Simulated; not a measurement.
# YSe, r2SCAN: a self-consistent calculation at fixed positions

Program: an electronic-structure code (development build), plane waves with its own PAW datasets. The cell is a known structure type with other elements put in, then strained and with its atoms displaced. It was generated, and needn't be a real material.

## Input

Lengths are in Å, energies in eV and positions fractional. Keys for the starting density, mixing and convergence are left out.

```yaml
crystal:
  lattice:
    - [-0.002058, 2.919514, 2.912832]
    - [2.914049, -0.000725, 2.911499]
    - [2.918685, 2.922818, -0.005361]
  atoms:
    - { symbol: "Y", position: [0.05118, 0.96748, 0.004669] }
    - { symbol: Se, position: [0.475174, 0.441814, 0.551427] }
kpoints:
  mp_grid: { grid: [5, 5, 5], shift: [0.0, 0.5, 0.5] }
magnetization:
  spin_polarized: false
scf:
  occupations: { method: fermi_dirac }
  lower_state_search: "off"
hamiltonian:
  pseudopotentials: { kind: paw }
  xc: r2scan
basis:
  ecutwfc: 500
```

## Result

- Free energy: -9341.5803 eV per cell, -4670.7902 eV per atom (its zero depends on the PAW datasets)
- Energy extrapolated to zero smearing: -9341.5602 eV per cell
- Valence electrons: 27
- k-points at the start of the run: 63
- Spin: not polarised

Electrons near each atom are the smooth valence density's integral over a sphere (radii in Å: Y 1.40, Se 1.40). The spheres may overlap, only waves up to 11 Å⁻¹ are summed, and the values aren't ionic charges.

| Atom | Electrons |
|---|---|
| Y 1 | 8.90 |
| Se 2 | 15.29 |

Long-wave Fourier components of the smooth valence density, as its integral over the cell times exp(-iG·r), in electrons:

| h k l | d, Å | Re | Im |
|---|---|---|---|
| 0 0 1 | 3.374 | -5.22 | 3.59 |
| 1 0 0 | 3.369 | -5.99 | -3.74 |
| 0 1 0 | 3.367 | -5.17 | -3.01 |
| 1 1 1 | 3.366 | -5.66 | -3.21 |
| 1 0 1 | 2.921 | 15.3 | -3.53 |
| 0 1 1 | 2.917 | 15.7 | 1.34 |
| 1 1 0 | 2.915 | 14.3 | 4.72 |
| 1 1 2 | 2.065 | 11.0 | -1.53 |
| 0 1 -1 | 2.065 | 9.11 | 5.80 |
| 1 0 -1 | 2.064 | 10.0 | 2.84 |
| 1 -1 0 | 2.063 | 10.5 | -3.19 |
| 2 1 1 | 2.062 | 10.2 | 1.44 |
| 1 2 1 | 2.060 | 9.74 | 4.46 |
| 1 0 2 | 1.763 | -3.95 | 2.42 |

This state isn't known to be the ground state.
